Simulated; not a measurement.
# In5CeRh, LDA: a self-consistent calculation at fixed positions

Program: an electronic-structure code (development build), plane waves with its own PAW datasets. The cell is a known structure type with other elements put in, at an estimated volume. It was generated, and needn't be a real material.

## Input

Lengths are in Å, energies in eV and positions fractional. Keys for the starting density, mixing and convergence are left out.

```yaml
crystal:
  lattice:
    - [4.723246, 0.0, 0.0]
    - [0.0, 4.723246, 0.0]
    - [0.0, 0.0, 7.649372]
  atoms:
    - { symbol: In, position: [0.5, 0.5, 0.0] }
    - { symbol: Ce, position: [0.0, 0.0, 0.0] }
    - { symbol: Rh, position: [0.0, 0.0, 0.5] }
    - { symbol: In, position: [0.5, 0.0, 0.30078] }
    - { symbol: In, position: [0.0, 0.5, 0.30078] }
    - { symbol: In, position: [0.5, 0.0, 0.69922] }
    - { symbol: In, position: [0.0, 0.5, 0.69922] }
kpoints:
  mp_grid: { grid: [4, 4, 3], shift: [0.0, 0.0, 0.0] }
magnetization:
  spin_polarized: false
scf:
  occupations: { method: fermi_dirac }
  lower_state_search: "off"
hamiltonian:
  pseudopotentials: { kind: paw }
  xc: lda
basis:
  ecutwfc: 420
```

## Result

- Free energy: -39965.0607 eV per cell, -5709.2944 eV per atom (its zero depends on the PAW datasets)
- Energy extrapolated to zero smearing: -39964.9267 eV per cell
- Valence electrons: 94
- k-points at the start of the run: 12
- Spin: not polarised

Electrons near each atom are the smooth valence density's integral over a sphere (radii in Å: In 1.40, Ce 1.40, Rh 1.40). The spheres may overlap, only waves up to 11 Å⁻¹ are summed, and the values aren't ionic charges.

| Atom | Electrons |
|---|---|
| In 1 | 11.50 |
| Ce 2 | 9.36 |
| Rh 3 | 16.21 |
| In 4 | 11.50 |
| In 5 | 11.50 |
| In 6 | 11.50 |
| In 7 | 11.50 |

Long-wave Fourier components of the smooth valence density, as its integral over the cell times exp(-iG·r), in electrons:

| h k l | d, Å | Re | Im |
|---|---|---|---|
| 0 0 1 | 7.649 | -8.60 | 0.00 |
| 0 1 0 | 4.723 | 11.8 | 0.00 |
| 1 0 0 | 4.723 | 11.8 | 0.00 |
| 0 1 1 | 4.019 | -15.7 | 0.00 |
| 0 1 -1 | 4.019 | -15.7 | 0.00 |
| 1 0 1 | 4.019 | -15.7 | 0.00 |
| 1 0 -1 | 4.019 | -15.7 | 0.00 |
| 0 0 2 | 3.825 | -0.87 | 0.00 |
| 1 1 0 | 3.340 | -7.79 | 0.00 |
| 1 -1 0 | 3.340 | -7.79 | 0.00 |
| 1 1 1 | 3.061 | 11.0 | 0.00 |
| 1 1 -1 | 3.061 | 11.0 | 0.00 |
| 1 -1 1 | 3.061 | 11.0 | 0.00 |
| 1 -1 -1 | 3.061 | 11.0 | 0.00 |

This state isn't known to be the ground state.
